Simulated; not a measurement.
# Au, PBE: a self-consistent calculation at fixed positions

Program: an electronic-structure code (development build), plane waves with its own PAW datasets. The system is an isolated atom, molecule or cluster in a periodic box.

## Input

Lengths are in Å, energies in eV and positions fractional. Keys for the starting density, mixing and convergence are left out.

```yaml
crystal:
  lattice:
    - [7.149257, 0.0, 0.0]
    - [0.0, 8.45163, 0.0]
    - [0.0, 0.0, 9.31511]
  atoms:
    - { symbol: Au, position: [0.322723, 0.563368, 0.850777] }
kpoints:
  mp_grid: { grid: [1, 1, 1], shift: [0.0, 0.0, 0.0] }
magnetization:
  spin_polarized: false
scf:
  occupations: { method: fermi_dirac }
  lower_state_search: "off"
hamiltonian:
  pseudopotentials: { kind: paw }
  xc: pbe
basis:
  ecutwfc: 420
```

## Result

- Free energy: -13146.2638 eV per cell, -13146.2638 eV per atom (its zero depends on the PAW datasets)
- Energy extrapolated to zero smearing: -13146.1944 eV per cell
- Valence electrons: 19
- k-points at the start of the run: 1
- Spin: not polarised

Electrons near each atom are the smooth valence density's integral over a sphere (radii in Å: Au 1.40). The spheres may overlap, only waves up to 11 Å⁻¹ are summed, and the values aren't ionic charges.

| Atom | Electrons |
|---|---|
| Au 1 | 17.55 |

Long-wave Fourier components of the smooth valence density, as its integral over the cell times exp(-iG·r), in electrons:

| h k l | d, Å | Re | Im |
|---|---|---|---|
| 0 0 1 | 9.315 | 10.6 | 14.5 |
| 0 1 0 | 8.452 | -16.4 | 6.88 |
| 1 0 0 | 7.149 | -7.63 | -15.5 |
| 0 1 1 | 6.259 | -14.4 | -8.65 |
| 0 1 -1 | 6.259 | -3.92 | 16.4 |
| 1 0 1 | 5.671 | 7.59 | -14.6 |
| 1 0 -1 | 5.671 | -16.2 | -2.88 |
| 1 1 0 | 5.458 | 12.2 | 10.6 |
| 1 -1 0 | 5.458 | 0.95 | 16.2 |
| 1 1 1 | 4.709 | -1.27 | 15.4 |
| 1 1 -1 | 4.709 | 15.0 | -3.39 |
| 1 -1 1 | 4.709 | -11.9 | 9.84 |
| 1 -1 -1 | 4.709 | 12.9 | 8.38 |
| 0 0 2 | 4.658 | -4.61 | 14.7 |

This state isn't known to be the ground state.
